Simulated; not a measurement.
# AuCuSm2O4, r2SCAN: a self-consistent calculation at fixed positions

Program: an electronic-structure code (development build), plane waves with its own PAW datasets. The cell is a crystal's, with a point defect. It was generated, and needn't be a real material.

## Input

Lengths are in Å, energies in eV and positions fractional. Keys for the starting density, mixing and convergence are left out.

```yaml
crystal:
  lattice:
    - [5.668831, 3.239716, -0.000237]
    - [-1.90489, 3.266182, 0.014533]
    - [-0.003848, -2.153572, 5.866626]
  atoms:
    - { symbol: Au, position: [0.006402, 0.99873, 0.003859] }
    - { symbol: Cu, position: [0.500457, 0.495261, 0.002628] }
    - { symbol: Sm, position: [0.24923, 0.758129, 0.500884] }
    - { symbol: Sm, position: [0.749935, 0.228655, 0.487586] }
    - { symbol: O, position: [0.065396, 0.165797, 0.326889] }
    - { symbol: O, position: [0.549032, 0.663569, 0.325774] }
    - { symbol: O, position: [0.444282, 0.337229, 0.679186] }
    - { symbol: O, position: [0.949329, 0.847553, 0.671683] }
kpoints:
  mp_grid: { grid: [3, 5, 3], shift: [0.5, 0.5, 0.0] }
magnetization:
  spin_polarized: false
scf:
  occupations: { method: fermi_dirac }
  lower_state_search: standard
hamiltonian:
  pseudopotentials: { kind: paw }
  xc: r2scan
basis:
  ecutwfc: 500
```

## Result

- Free energy: -38582.9090 eV per cell, -4822.8636 eV per atom (its zero depends on the PAW datasets)
- Energy extrapolated to zero smearing: -38582.6577 eV per cell
- Valence electrons: 94
- k-points at the start of the run: 23
- Spin: not polarised

Electrons near each atom are the smooth valence density's integral over a sphere (radii in Å: Au 1.40, Cu 1.40, Sm 1.40, O 0.95). The spheres may overlap, only waves up to 11 Å⁻¹ are summed, and the values aren't ionic charges.

| Atom | Electrons |
|---|---|
| Au 1 | 18.19 |
| Cu 2 | 18.67 |
| Sm 3 | 13.65 |
| Sm 4 | 13.61 |
| O 5 | 5.78 |
| O 6 | 5.69 |
| O 7 | 5.67 |
| O 8 | 5.74 |

Long-wave Fourier components of the smooth valence density, as its integral over the cell times exp(-iG·r), in electrons:

| h k l | d, Å | Re | Im |
|---|---|---|---|
| 1 0 0 | 6.420 | -0.96 | -1.36 |
| 0 0 1 | 5.874 | -2.39 | -1.56 |
| 1 0 -1 | 4.790 | -2.31 | -0.32 |
| 1 0 1 | 3.987 | -1.41 | -0.19 |
| 0 1 0 | 3.607 | -0.17 | -0.49 |
| 0 1 -1 | 3.591 | -3.74 | -0.59 |
| 1 -1 0 | 3.233 | 23.9 | -0.23 |
| 2 0 0 | 3.210 | 23.4 | -1.52 |
| 1 1 -1 | 3.201 | 23.5 | 0.00 |
| 1 -1 1 | 3.071 | 47.6 | -1.60 |
| 1 1 0 | 3.064 | 47.9 | 0.66 |
| 2 0 -1 | 3.061 | 48.0 | -1.16 |
| 0 0 2 | 2.937 | 32.8 | 0.31 |
| 1 0 -2 | 2.876 | -1.31 | 0.38 |

This state isn't known to be the ground state.
